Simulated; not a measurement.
# BaNbO3, revPBE0: a self-consistent calculation at fixed positions

Program: an electronic-structure code (development build), plane waves with its own PAW datasets. The cell matches entry 2002122 of the Crystallography Open Database, at 1.034 times its volume per atom.

## Input

Lengths are in Å, energies in eV and positions fractional. Keys for the starting density, mixing and convergence are left out.

```yaml
crystal:
  lattice:
    - [4.084876, 0.0, 0.0]
    - [0.0, 4.084876, 0.0]
    - [0.0, 0.0, 4.084876]
  atoms:
    - { symbol: Ba, position: [0.5, 0.5, 0.5] }
    - { symbol: Nb, position: [0.0, 0.0, 0.0] }
    - { symbol: O, position: [0.0, 0.0, 0.5] }
    - { symbol: O, position: [0.5, 0.0, 0.0] }
    - { symbol: O, position: [0.0, 0.5, 0.0] }
kpoints:
  mp_grid: { grid: [3, 3, 3], shift: [0, 0, 0] }
magnetization:
  spin_polarized: false
scf:
  occupations: { method: fermi_dirac, width: 0.1148 }
hamiltonian:
  pseudopotentials: { kind: paw }
  xc: revpbe0
basis:
  ecutwfc: 420
```

## Result

The hybrid ran on the mesh above. Its free energy and density were then corrected to a 5×5×5 mesh, by adding the change that a revPBE run showed between the two meshes.

- Free energy: -12227.4415 eV per cell, -2445.4883 eV per atom (its zero depends on the PAW datasets)
- Valence electrons: 41
- k-points at the start of the run: 4
- Spin: not polarised

Electrons near each atom are the smooth valence density's integral over a sphere (radii in Å: Ba 1.40, Nb 1.40, O 0.95). The spheres may overlap, only waves up to 11 Å⁻¹ are summed, and the values aren't ionic charges.

| Atom | Electrons |
|---|---|
| Ba 1 | 7.41 |
| Nb 2 | 11.82 |
| O 3 | 5.78 |
| O 4 | 5.78 |
| O 5 | 5.78 |

Long-wave Fourier components of the smooth valence density, as its integral over the cell times exp(-iG·r), in electrons:

| h k l | d, Å | Re | Im |
|---|---|---|---|
| 0 0 1 | 4.085 | 8.58 | 0.00 |
| 0 1 0 | 4.085 | 8.58 | 0.00 |
| 1 0 0 | 4.085 | 8.58 | 0.00 |
| 0 1 1 | 2.888 | 5.14 | 0.00 |
| 0 1 -1 | 2.888 | 5.14 | 0.00 |
| 1 0 1 | 2.888 | 5.14 | 0.00 |
| 1 0 -1 | 2.888 | 5.14 | 0.00 |
| 1 1 0 | 2.888 | 5.14 | 0.00 |
| 1 -1 0 | 2.888 | 5.14 | 0.00 |
| 1 1 1 | 2.358 | -8.19 | 0.00 |
| 1 1 -1 | 2.358 | -8.19 | 0.00 |
| 1 -1 1 | 2.358 | -8.19 | 0.00 |
| 1 -1 -1 | 2.358 | -8.19 | 0.00 |
| 0 0 2 | 2.042 | 14.3 | 0.00 |

This state isn't known to be the ground state.
